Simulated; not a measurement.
# Se2Nd2, PBE +U: a self-consistent calculation at fixed positions

Program: an electronic-structure code (development build), plane waves with its own PAW datasets. The cell matches entry 1537356 of the Crystallography Open Database, at 1.041 times its volume per atom.

## Input

Lengths are in Å, energies in eV and positions fractional. Keys for the starting density, mixing and convergence are left out.

```yaml
crystal:
  lattice:
    - [0.0, 2.97881168, 2.97881168]
    - [2.97881168, 0.0, 2.97881168]
    - [5.95762337, 5.95762337, 0.0]
  atoms:
    - { symbol: Se, position: [0.5, 0.5, 0.25] }
    - { symbol: Se, position: [0.5, 0.5, 0.75] }
    - { symbol: Nd, position: [0.0, 0.0, 0.0], spin: 3.0 }
    - { symbol: Nd, position: [0.0, 0.0, 0.5], spin: 3.0 }
kpoints:
  mp_grid: { grid: [5, 5, 3], shift: [0.5, 0.5, 0.5] }
magnetization:
  spin_polarized: true
scf:
  occupations: { method: fermi_dirac, width: 0.0183 }
hamiltonian:
  pseudopotentials: { kind: paw }
  xc: pbe
  hubbard:
    projectors: all-electron-ortho-atomic
    sites: [{ species: Nd, l: f, u_eff: 4.1 }]
basis:
  ecutwfc: 420
```

## Result

- Free energy: -25606.5265 eV per cell, -6401.6316 eV per atom (its zero depends on the PAW datasets)
- Energy extrapolated to zero smearing: -25606.5232 eV per cell
- Valence electrons: 60
- k-points at the start of the run: 38 (the crystal's symmetry wasn't imposed)
- Spin: collinear
- Total spin moment of the cell: about 7.3 μB

Electrons near each atom are the smooth valence density's integral over a sphere (radii in Å: Se 1.40, Nd 1.40). The spheres may overlap, only waves up to 11 Å⁻¹ are summed, and the values aren't ionic charges. The spin moments are the program's own, from other spheres that don't overlap.

| Atom | Electrons | Spin moment, μB |
|---|---|---|
| Se 1 | 15.25 | -0.04 |
| Se 2 | 15.25 | -0.04 |
| Nd 3 | 11.60 | 3.46 |
| Nd 4 | 11.60 | 3.46 |

Long-wave Fourier components of the smooth valence density, as its integral over the cell times exp(-iG·r), in electrons:

| h k l | d, Å | Re | Im |
|---|---|---|---|
| 0 0 2 | 3.440 | -8.29 | 0.00 |
| 1 1 2 | 3.440 | -8.30 | 0.00 |
| 0 1 0 | 3.440 | -8.30 | 0.00 |
| 1 0 0 | 3.440 | -8.30 | 0.00 |
| 0 1 2 | 2.979 | 34.9 | 0.00 |
| 1 0 2 | 2.979 | 34.9 | 0.00 |
| 1 1 0 | 2.979 | 34.9 | 0.00 |
| 1 1 4 | 2.106 | 23.7 | 0.00 |
| 0 1 -2 | 2.106 | 23.7 | 0.00 |
| 1 0 -2 | 2.106 | 23.7 | 0.00 |
| 1 2 2 | 2.106 | 23.7 | 0.00 |
| 1 -1 0 | 2.106 | 23.7 | 0.00 |
| 2 1 2 | 2.106 | 23.7 | 0.00 |
| 0 1 4 | 1.796 | -8.96 | 0.00 |

A later search on this cell and these settings reached a lower state, so the state above isn't the ground state. An open f shell has many self-consistent states, and a run often ends in a higher one.
